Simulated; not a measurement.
# MgN2Cd2, PBEsol with spin-orbit coupling: a self-consistent calculation at fixed positions

Program: an electronic-structure code (development build), plane waves with its own PAW datasets. The cell is a known structure type with other elements put in, at an estimated volume. It was generated, and needn't be a real material.

## Input

Lengths are in Å, energies in eV and positions fractional. Keys for the starting density, mixing and convergence are left out.

```yaml
crystal:
  lattice:
    - [1.774816, 3.074066, 0.0]
    - [-1.774816, 3.074066, 0.0]
    - [0.0, 0.0, 6.111235]
  atoms:
    - { symbol: Mg, position: [0.0, 0.0, 0.0] }
    - { symbol: "N", position: [0.33333, 0.33334, 0.2759] }
    - { symbol: "N", position: [0.66667, 0.66666, 0.7241] }
    - { symbol: Cd, position: [0.33333, 0.33334, 0.622] }
    - { symbol: Cd, position: [0.66667, 0.66666, 0.378] }
kpoints:
  mp_grid: { grid: [6, 6, 3], shift: [0.0, 0.0, 0.5] }
magnetization:
  noncollinear: true
  spin_orbit: true
scf:
  occupations: { method: gaussian, width: 0.254 }
hamiltonian:
  pseudopotentials: { kind: paw_fr }
  xc: pbesol
basis:
  ecutwfc: 420
```

## Result

- Free energy: -19039.0262 eV per cell, -3807.8052 eV per atom (its zero depends on the PAW datasets)
- Energy extrapolated to zero smearing: -19039.0211 eV per cell
- Valence electrons: 60
- k-points at the start of the run: 17
- Spin: spinor wavefunctions, with every site's spin moment under 0.01 μB

Electrons near each atom are the smooth valence density's integral over a sphere (radii in Å: Mg 1.40, N 1.02, Cd 1.40). The spheres may overlap, only waves up to 11 Å⁻¹ are summed, and the values aren't ionic charges.

| Atom | Electrons |
|---|---|
| Mg 1 | 8.70 |
| N 2 | 4.84 |
| N 3 | 4.84 |
| Cd 4 | 19.51 |
| Cd 5 | 19.51 |

Long-wave Fourier components of the smooth valence density, as its integral over the cell times exp(-iG·r), in electrons:

| h k l | d, Å | Re | Im |
|---|---|---|---|
| 0 0 1 | 6.111 | -18.4 | 0.00 |
| 0 1 0 | 3.074 | -10.1 | 0.00 |
| 1 0 0 | 3.074 | -10.1 | 0.00 |
| 1 1 0 | 3.074 | -10.1 | 0.00 |
| 0 0 2 | 3.056 | 1.43 | 0.00 |
| 0 1 1 | 2.746 | 26.1 | 0.00 |
| 0 1 -1 | 2.746 | 6.64 | 0.00 |
| 1 0 1 | 2.746 | 26.1 | 0.00 |
| 1 0 -1 | 2.746 | 6.64 | 0.00 |
| 1 1 1 | 2.746 | 6.64 | 0.00 |
| 1 1 -1 | 2.746 | 26.1 | 0.00 |
| 0 1 2 | 2.167 | -8.53 | 0.00 |
| 0 1 -2 | 2.167 | 24.2 | 0.00 |
| 1 0 2 | 2.167 | -8.53 | 0.00 |

This state isn't known to be the ground state.
